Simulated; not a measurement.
# Hg2Nd2, PBE +U: a self-consistent calculation at fixed positions

Program: an electronic-structure code (development build), plane waves with its own PAW datasets. The cell matches entry 1523853 of the Crystallography Open Database, at 0.990 times its volume per atom.

## Input

Lengths are in Å, energies in eV and positions fractional. Keys for the starting density, mixing and convergence are left out.

```yaml
crystal:
  lattice:
    - [7.53381089, 0.0, 0.0]
    - [0.0, 3.76690544, 0.0]
    - [0.0, 0.0, 3.76690544]
  atoms:
    - { symbol: Hg, position: [0.0, 0.0, 0.0] }
    - { symbol: Hg, position: [0.5, 0.0, 0.0] }
    - { symbol: Nd, position: [0.25, 0.5, 0.5], spin: 3.0 }
    - { symbol: Nd, position: [0.75, 0.5, 0.5], spin: 3.0 }
kpoints:
  mp_grid: { grid: [3, 5, 5], shift: [0.5, 0.0, 0.0] }
magnetization:
  spin_polarized: true
scf:
  occupations: { method: fermi_dirac }
hamiltonian:
  pseudopotentials: { kind: paw }
  xc: pbe
  hubbard:
    projectors: all-electron-ortho-atomic
    sites: [{ species: Nd, l: f, u: 3.14, j: 0.85 }]
basis:
  ecutwfc: 420
```

## Result

- Free energy: -42292.0539 eV per cell, -10573.0135 eV per atom (its zero depends on the PAW datasets)
- Energy extrapolated to zero smearing: -42291.9689 eV per cell
- Valence electrons: 68
- k-points at the start of the run: 38 (the crystal's symmetry wasn't imposed)
- Spin: collinear
- Total spin moment of the cell: about 7.2 μB

Electrons near each atom are the smooth valence density's integral over a sphere (radii in Å: Hg 1.40, Nd 1.40). The spheres may overlap, only waves up to 11 Å⁻¹ are summed, and the values aren't ionic charges. The spin moments are the program's own, from other spheres that don't overlap.

| Atom | Electrons | Spin moment, μB |
|---|---|---|
| Hg 1 | 18.68 | 0.04 |
| Hg 2 | 18.68 | 0.04 |
| Nd 3 | 11.49 | 3.27 |
| Nd 4 | 11.49 | 3.27 |

Long-wave Fourier components of the smooth valence density, as its integral over the cell times exp(-iG·r), in electrons:

| h k l | d, Å | Re | Im |
|---|---|---|---|
| 2 0 0 | 3.767 | 12.8 | 0.00 |
| 0 0 1 | 3.767 | 12.8 | 0.00 |
| 0 1 0 | 3.767 | 12.8 | 0.00 |
| 2 0 1 | 2.664 | 33.3 | 0.00 |
| 2 0 -1 | 2.664 | 33.3 | 0.00 |
| 2 1 0 | 2.664 | 33.3 | 0.00 |
| 2 -1 0 | 2.664 | 33.3 | 0.00 |
| 0 1 1 | 2.664 | 33.3 | 0.00 |
| 0 1 -1 | 2.664 | 33.3 | 0.00 |
| 2 1 1 | 2.175 | 9.60 | 0.00 |
| 2 1 -1 | 2.175 | 9.60 | 0.00 |
| 2 -1 1 | 2.175 | 9.60 | 0.00 |
| 2 -1 -1 | 2.175 | 9.60 | 0.00 |
| 4 0 0 | 1.883 | 19.3 | 0.00 |

A later search on this cell and these settings reached a lower state, so the state above isn't the ground state. An open f shell has many self-consistent states, and a run often ends in a higher one.
